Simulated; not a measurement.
# K2Zn2Sb2, r2SCAN: a self-consistent calculation at fixed positions

Program: an electronic-structure code (development build), plane waves with its own PAW datasets. The cell is a known structure type with other elements put in, at an estimated volume, with no exact symmetry. It was generated, and needn't be a real material.

## Input

Lengths are in Å, energies in eV and positions fractional. Keys for the starting density, mixing and convergence are left out.

```yaml
crystal:
  lattice:
    - [4.56877135, -0.02936285, -0.0035431]
    - [-2.30981491, 3.91932654, 0.03837411]
    - [-0.00819424, 0.09774983, 10.62488479]
  atoms:
    - { symbol: K, position: [0.996229, 0.009646, 0.007612] }
    - { symbol: K, position: [0.99528, 0.991258, 0.500207] }
    - { symbol: Zn, position: [0.301463, 0.647957, 0.747411] }
    - { symbol: Zn, position: [0.676299, 0.368095, 0.242838] }
    - { symbol: Sb, position: [0.346239, 0.67652, 0.254319] }
    - { symbol: Sb, position: [0.677462, 0.35138, 0.764558] }
kpoints:
  mp_grid: { grid: [5, 5, 2], shift: [0.0, 0.5, 0.5] }
magnetization:
  spin_polarized: false
scf:
  occupations: { method: fermi_dirac }
  lower_state_search: "off"
hamiltonian:
  pseudopotentials: { kind: paw }
  xc: r2scan
basis:
  ecutwfc: 500
```

## Result

- Free energy: -22737.5265 eV per cell, -3789.5878 eV per atom (its zero depends on the PAW datasets)
- Energy extrapolated to zero smearing: -22737.5264 eV per cell
- Valence electrons: 72
- k-points at the start of the run: 25
- Spin: not polarised

Electrons near each atom are the smooth valence density's integral over a sphere (radii in Å: K 1.40, Zn 1.40, Sb 1.40). The spheres may overlap, only waves up to 11 Å⁻¹ are summed, and the values aren't ionic charges.

| Atom | Electrons |
|---|---|
| K 1 | 7.83 |
| K 2 | 7.84 |
| Zn 3 | 11.24 |
| Zn 4 | 11.23 |
| Sb 5 | 13.23 |
| Sb 6 | 13.23 |

Long-wave Fourier components of the smooth valence density, as the integral over the cell of the density times exp(-iG·r), in electrons:

| h k l | d, Å | Re | Im |
|---|---|---|---|
| 0 0 1 | 10.623 | 1.25 | -0.42 |
| 0 0 2 | 5.312 | -31.5 | 0.96 |
| 1 -1 0 | 3.966 | -6.86 | -0.83 |
| 1 0 0 | 3.921 | -5.95 | 0.64 |
| 0 1 0 | 3.904 | -11.1 | 1.57 |
| 1 -1 -1 | 3.728 | -2.52 | 1.03 |
| 1 -1 1 | 3.702 | 1.69 | -2.96 |
| 1 0 1 | 3.688 | -1.18 | 3.85 |
| 0 1 1 | 3.687 | 2.72 | -3.21 |
| 1 0 -1 | 3.669 | 0.35 | -0.70 |
| 0 1 -1 | 3.643 | -3.91 | -1.04 |
| 0 0 3 | 3.541 | -2.73 | -0.53 |
| 1 -1 -2 | 3.194 | 26.8 | 2.37 |
| 0 1 2 | 3.174 | 31.7 | -2.64 |

This state isn't known to be the ground state.
